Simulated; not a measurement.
# Se6Ga3In, PBEsol with spin-orbit coupling: a self-consistent calculation at fixed positions

Program: an electronic-structure code (development build), plane waves with its own PAW datasets. The cell is a crystal's, with a point defect. It was generated, and needn't be a real material.

## Input

Lengths are in Å, energies in eV and positions fractional. Keys for the starting density, mixing and convergence are left out.

```yaml
crystal:
  lattice:
    - [-6.49949, 0.184784, 0.151555]
    - [2.19701, -6.363414, -0.124508]
    - [3.117191, -0.021188, 5.937581]
  atoms:
    - { symbol: Se, position: [0.878304, 0.889541, 0.495787] }
    - { symbol: Se, position: [0.39793, 0.389043, 0.490012] }
    - { symbol: Se, position: [0.556718, 0.88748, 0.827924] }
    - { symbol: Se, position: [0.753854, 0.387955, 0.161797] }
    - { symbol: Ga, position: [0.288962, 0.007073, 0.502244] }
    - { symbol: In, position: [0.786774, 0.492895, 0.529706] }
    - { symbol: Ga, position: [0.570904, 0.006309, 0.15276] }
    - { symbol: Ga, position: [0.427523, 0.489477, 0.841342] }
    - { symbol: Se, position: [0.220847, 0.867872, 0.163328] }
    - { symbol: Se, position: [0.041864, 0.371261, 0.839981] }
kpoints:
  mp_grid: { grid: [3, 3, 3], shift: [0.5, 0.0, 0.5] }
magnetization:
  noncollinear: true
  spin_orbit: true
scf:
  occupations: { method: fermi_dirac }
hamiltonian:
  pseudopotentials: { kind: paw_fr }
  xc: pbesol
basis:
  ecutwfc: 420
```

## Result

- Free energy: -49307.0141 eV per cell, -4930.7014 eV per atom (its zero depends on the PAW datasets)
- Energy extrapolated to zero smearing: -49307.0140 eV per cell
- Valence electrons: 148
- k-points at the start of the run: 14
- Spin: spinor wavefunctions, with every site's spin moment under 0.01 μB

Electrons near each atom are the smooth valence density's integral over a sphere (radii in Å: Se 1.40, Ga 1.40, In 1.40). The spheres may overlap, only waves up to 11 Å⁻¹ are summed, and the values aren't ionic charges.

| Atom | Electrons |
|---|---|
| Se 1 | 15.07 |
| Se 2 | 15.27 |
| Se 3 | 15.12 |
| Se 4 | 15.08 |
| Ga 5 | 12.20 |
| In 6 | 11.99 |
| Ga 7 | 12.39 |
| Ga 8 | 12.12 |
| Se 9 | 15.18 |
| Se 10 | 15.21 |

Long-wave Fourier components of the smooth valence density, as its integral over the cell times exp(-iG·r), in electrons:

| h k l | d, Å | Re | Im |
|---|---|---|---|
| 0 1 0 | 6.297 | 0.39 | -2.01 |
| 0 0 1 | 6.008 | -8.59 | 1.46 |
| 1 0 0 | 5.503 | -18.3 | 1.99 |
| 1 0 -1 | 5.351 | -12.2 | 1.90 |
| 1 -1 0 | 5.048 | -8.25 | -9.08 |
| 1 -1 -1 | 4.860 | -1.54 | 7.51 |
| 0 1 -1 | 4.396 | -3.30 | 16.5 |
| 0 1 1 | 4.299 | 0.00 | -16.9 |
| 1 1 0 | 3.599 | -4.23 | -10.9 |
| 1 1 -1 | 3.582 | 0.44 | 5.94 |
| 1 0 1 | 3.400 | -1.71 | -0.76 |
| 1 -1 1 | 3.304 | -63.7 | 37.7 |
| 1 0 -2 | 3.292 | -5.15 | 0.83 |
| 1 -2 0 | 3.229 | -16.7 | 0.73 |

This state isn't known to be the ground state.
